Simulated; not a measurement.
# Te4Zn4, a composed functional: a self-consistent calculation at fixed positions

Program: an electronic-structure code (development build), plane waves with its own PAW datasets. The cell is a crystal's, with a point defect. It was generated, and needn't be a real material.

## Input

Lengths are in Å, energies in eV and positions fractional. Keys for the starting density, mixing and convergence are left out.

```yaml
crystal:
  lattice:
    - [-3.079517, 3.089035, 6.115949]
    - [3.075642, -3.051152, 6.09507]
    - [3.058099, 3.050613, 0.008502]
  atoms:
    - { symbol: Te, position: [0.001974, 0.988291, 0.958915] }
    - { symbol: Zn, position: [0.979544, 0.515959, 0.523917] }
    - { symbol: Zn, position: [0.505151, 0.032668, 0.48599] }
    - { symbol: Zn, position: [0.492136, 0.540101, 0.994668] }
    - { symbol: Te, position: [0.235586, 0.248369, 0.971899] }
    - { symbol: Te, position: [0.241331, 0.727831, 0.516755] }
    - { symbol: Zn, position: [0.728901, 0.266039, 0.476187] }
    - { symbol: Te, position: [0.785067, 0.720608, 0.990294] }
kpoints:
  mp_grid: { grid: [3, 3, 4], shift: [0.0, 0.0, 0.5] }
magnetization:
  spin_polarized: false
scf:
  occupations: { method: gaussian, width: 0.0278 }
  lower_state_search: "off"
hamiltonian:
  pseudopotentials: { kind: paw }
  xc: { exchange: b88, correlation: pbe }
basis:
  ecutwfc: 420
```

## Result

- Free energy: -41316.9318 eV per cell, -5164.6165 eV per atom (its zero depends on the PAW datasets)
- Energy extrapolated to zero smearing: -41316.9310 eV per cell
- Valence electrons: 112
- k-points at the start of the run: 18
- Spin: not polarised

Electrons near each atom are the smooth valence density's integral over a sphere (radii in Å: Te 1.40, Zn 1.40). The spheres may overlap, only waves up to 11 Å⁻¹ are summed, and the values aren't ionic charges.

| Atom | Electrons |
|---|---|
| Te 1 | 14.01 |
| Zn 2 | 11.00 |
| Zn 3 | 10.83 |
| Zn 4 | 10.92 |
| Te 5 | 13.99 |
| Te 6 | 14.03 |
| Zn 7 | 10.86 |
| Te 8 | 14.07 |

Long-wave Fourier components of the smooth valence density, as its integral over the cell times exp(-iG·r), in electrons:

| h k l | d, Å | Re | Im |
|---|---|---|---|
| 1 0 0 | 7.098 | 6.82 | -2.53 |
| 0 1 0 | 7.066 | -2.26 | 5.52 |
| 1 1 0 | 6.105 | -0.20 | 3.01 |
| 1 -1 0 | 4.347 | 3.56 | -7.05 |
| 0 0 1 | 4.319 | 4.01 | 6.63 |
| 2 1 0 | 3.693 | -2.17 | -3.27 |
| 0 1 1 | 3.692 | 0.33 | 2.51 |
| 1 0 1 | 3.691 | 9.13 | 4.92 |
| 1 0 -1 | 3.689 | 1.76 | -5.55 |
| 1 2 0 | 3.679 | -0.38 | 9.97 |
| 0 1 -1 | 3.678 | 3.99 | 2.19 |
| 2 0 0 | 3.549 | -1.99 | 1.47 |
| 0 2 0 | 3.533 | -4.01 | -13.6 |
| 1 1 1 | 3.533 | -3.43 | -6.49 |

This state isn't known to be the ground state.
